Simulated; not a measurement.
# S8F8, BLYP: a self-consistent calculation at fixed positions

Program: an electronic-structure code (development build), plane waves with its own PAW datasets. The cell is a known structure type with other elements put in, at an estimated volume. It was generated, and needn't be a real material.

## Input

Lengths are in Å, energies in eV and positions fractional. Keys for the starting density, mixing and convergence are left out.

```yaml
crystal:
  lattice:
    - [4.559531, 4.221684, 0.0]
    - [4.559531, -4.221684, 0.0]
    - [1.790317, 0.0, -7.963692]
  atoms:
    - { symbol: S, position: [0.538, 0.462, 0.25] }
    - { symbol: S, position: [0.462, 0.538, 0.75] }
    - { symbol: F, position: [0.5362, 0.764, 0.13] }
    - { symbol: F, position: [0.236, 0.4638, 0.37] }
    - { symbol: F, position: [0.4638, 0.236, 0.87] }
    - { symbol: F, position: [0.764, 0.5362, 0.63] }
    - { symbol: S, position: [0.0508, 0.9492, 0.25] }
    - { symbol: S, position: [0.9492, 0.0508, 0.75] }
    - { symbol: S, position: [0.4905, 0.9015, 0.3343] }
    - { symbol: S, position: [0.0985, 0.5095, 0.1657] }
    - { symbol: S, position: [0.5095, 0.0985, 0.6657] }
    - { symbol: S, position: [0.9015, 0.4905, 0.8343] }
    - { symbol: F, position: [0.2007, 0.7959, 0.4334] }
    - { symbol: F, position: [0.2041, 0.7993, 0.0666] }
    - { symbol: F, position: [0.7993, 0.2041, 0.5666] }
    - { symbol: F, position: [0.7959, 0.2007, 0.9334] }
kpoints:
  mp_grid: { grid: [3, 3, 3], shift: [0.5, 0.5, 0.0] }
magnetization:
  spin_polarized: false
scf:
  occupations: { method: fermi_dirac }
  lower_state_search: "off"
hamiltonian:
  pseudopotentials: { kind: paw }
  xc: blyp
basis:
  ecutwfc: 420
```

## Result

- Free energy: -13708.8218 eV per cell, -856.8014 eV per atom (its zero depends on the PAW datasets)
- Energy extrapolated to zero smearing: -13708.5940 eV per cell
- Valence electrons: 104
- k-points at the start of the run: 10
- Spin: not polarised

Electrons near each atom are the smooth valence density's integral over a sphere (radii in Å: S 1.32, F 0.96). The spheres may overlap, only waves up to 11 Å⁻¹ are summed, and the values aren't ionic charges.

| Atom | Electrons |
|---|---|
| S 1 | 4.91 |
| S 2 | 4.91 |
| F 3 | 6.62 |
| F 4 | 6.62 |
| F 5 | 6.62 |
| F 6 | 6.62 |
| S 7 | 4.94 |
| S 8 | 4.94 |
| S 9 | 4.96 |
| S 10 | 4.96 |
| S 11 | 4.96 |
| S 12 | 4.96 |
| F 13 | 6.61 |
| F 14 | 6.61 |
| F 15 | 6.61 |
| F 16 | 6.61 |

Long-wave Fourier components of the smooth valence density, as its integral over the cell times exp(-iG·r), in electrons:

| h k l | d, Å | Re | Im |
|---|---|---|---|
| 0 1 0 | 6.125 | -5.94 | 0.00 |
| 1 0 0 | 6.125 | -5.94 | 0.00 |
| 0 1 1 | 5.253 | 24.1 | 0.00 |
| 1 0 1 | 5.253 | -24.1 | 0.00 |
| 0 1 -1 | 4.535 | -19.4 | 0.00 |
| 1 0 -1 | 4.535 | 19.4 | 0.00 |
| 1 1 0 | 4.449 | 20.0 | 0.00 |
| 1 -1 0 | 4.222 | -16.6 | 0.00 |
| 0 0 2 | 3.982 | -6.23 | 0.00 |
| 1 -1 1 | 3.730 | 10.4 | 0.00 |
| 1 -1 -1 | 3.730 | -10.4 | 0.00 |
| 0 1 2 | 3.596 | 16.5 | 0.00 |
| 1 0 2 | 3.596 | 16.5 | 0.00 |
| 1 1 2 | 3.355 | -6.60 | 0.00 |

This state isn't known to be the ground state.
